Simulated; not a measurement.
# TeRu, a composed functional: a self-consistent calculation at fixed positions

Program: an electronic-structure code (development build), plane waves with its own PAW datasets. The cell is a known structure type with other elements put in, then strained and with its atoms displaced. It was generated, and needn't be a real material.

## Input

Lengths are in Å, energies in eV and positions fractional. Keys for the starting density, mixing and convergence are left out.

```yaml
crystal:
  lattice:
    - [-0.004841, 2.989507, 2.981903]
    - [2.965694, 0.006995, 2.970067]
    - [2.968909, 2.980886, 0.00378]
  atoms:
    - { symbol: Te, position: [0.546899, 0.415917, 0.459881] }
    - { symbol: Ru, position: [0.031197, 0.002339, 0.970456] }
kpoints:
  mp_grid: { grid: [3, 3, 3], shift: [0, 0, 0] }
magnetization:
  spin_polarized: false
scf:
  occupations: { method: fermi_dirac }
hamiltonian:
  pseudopotentials: { kind: paw }
  xc:
    exchange: pbe
    correlation: pbe
    exx: [{ coeff: 0.244, omega: 0.823 }, { coeff: 0.083 }]
basis:
  ecutwfc: 420
```

## Result

The hybrid ran on the mesh above. Its free energy and density were then corrected to a 5×5×5 mesh, by adding the change that a PBE run showed between the two meshes.

- Free energy: -12862.6115 eV per cell, -6431.3057 eV per atom (its zero depends on the PAW datasets)
- Valence electrons: 32
- k-points at the start of the run: 14
- Spin: not polarised

Electrons near each atom are the smooth valence density's integral over a sphere (radii in Å: Te 1.40, Ru 1.40). The spheres may overlap, only waves up to 11 Å⁻¹ are summed, and the values aren't ionic charges.

| Atom | Electrons |
|---|---|
| Te 1 | 14.01 |
| Ru 2 | 14.78 |

Long-wave Fourier components of the smooth valence density, as its integral over the cell times exp(-iG·r), in electrons:

| h k l | d, Å | Re | Im |
|---|---|---|---|
| 1 0 0 | 3.445 | 0.64 | 0.94 |
| 1 1 1 | 3.438 | 1.58 | -5.25 |
| 0 0 1 | 3.432 | 0.54 | -0.61 |
| 0 1 0 | 3.427 | 1.79 | -5.52 |
| 1 0 1 | 2.982 | 18.8 | -0.49 |
| 1 1 0 | 2.974 | 18.3 | 0.09 |
| 0 1 1 | 2.970 | 16.0 | 8.04 |
| 2 1 1 | 2.111 | 12.5 | -0.20 |
| 1 -1 0 | 2.105 | 10.6 | -5.81 |
| 1 0 -1 | 2.104 | 11.4 | -5.69 |
| 1 1 2 | 2.104 | 11.0 | 5.30 |
| 0 1 -1 | 2.100 | 12.3 | 0.46 |
| 1 2 1 | 2.099 | 9.65 | 5.12 |
| 2 0 1 | 1.800 | -0.18 | 0.74 |

This state isn't known to be the ground state.
